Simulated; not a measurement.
# RuSc, HSE06: a self-consistent calculation at fixed positions

Program: an electronic-structure code (development build), plane waves with its own PAW datasets. The cell is a known structure type with other elements put in, then strained and with its atoms displaced. It was generated, and needn't be a real material.

## Input

Lengths are in Å, energies in eV and positions fractional. Keys for the starting density, mixing and convergence are left out.

```yaml
crystal:
  lattice:
    - [3.228929, -0.006498, -0.001052]
    - [-0.006498, 3.238163, -0.00037]
    - [-0.001052, -0.00037, 3.236983]
  atoms:
    - { symbol: Ru, position: [0.989247, 0.988305, 0.006552] }
    - { symbol: Sc, position: [0.531345, 0.543721, 0.514872] }
kpoints:
  mp_grid: { grid: [4, 4, 4], shift: [0, 0, 0] }
magnetization:
  spin_polarized: false
scf:
  occupations: { method: fermi_dirac }
hamiltonian:
  pseudopotentials: { kind: paw }
  xc: hse06
basis:
  ecutwfc: 420
```

## Result

The hybrid ran on the mesh above. Its free energy and density were then corrected to a 6×6×6 mesh, by adding the change that a PBE run showed between the two meshes.

- Free energy: -8017.5830 eV per cell, -4008.7915 eV per atom (its zero depends on the PAW datasets)
- Valence electrons: 27
- k-points at the start of the run: 36
- Spin: not polarised

Electrons near each atom are the smooth valence density's integral over a sphere (radii in Å: Ru 1.40, Sc 1.40). The spheres may overlap, only waves up to 11 Å⁻¹ are summed, and the values aren't ionic charges.

| Atom | Electrons |
|---|---|
| Ru 1 | 15.21 |
| Sc 2 | 9.75 |

Long-wave Fourier components of the smooth valence density, as its integral over the cell times exp(-iG·r), in electrons:

| h k l | d, Å | Re | Im |
|---|---|---|---|
| 0 1 0 | 3.238 | 3.89 | 2.61 |
| 0 0 1 | 3.237 | 3.71 | 0.20 |
| 1 0 0 | 3.229 | 3.77 | 2.03 |
| 1 -1 0 | 2.291 | 11.9 | 0.33 |
| 0 1 -1 | 2.290 | 11.8 | -0.04 |
| 0 1 1 | 2.289 | 11.5 | -1.48 |
| 1 0 -1 | 2.287 | 11.8 | 0.28 |
| 1 0 1 | 2.285 | 11.6 | -1.17 |
| 1 1 0 | 2.282 | 11.2 | -1.16 |
| 1 -1 -1 | 1.870 | 1.48 | -0.44 |
| 1 -1 1 | 1.870 | 1.42 | -0.18 |
| 1 1 -1 | 1.866 | 1.59 | 2.25 |
| 1 1 1 | 1.865 | 1.95 | 2.44 |
| 0 2 0 | 1.619 | 6.07 | -0.93 |

This state isn't known to be the ground state.
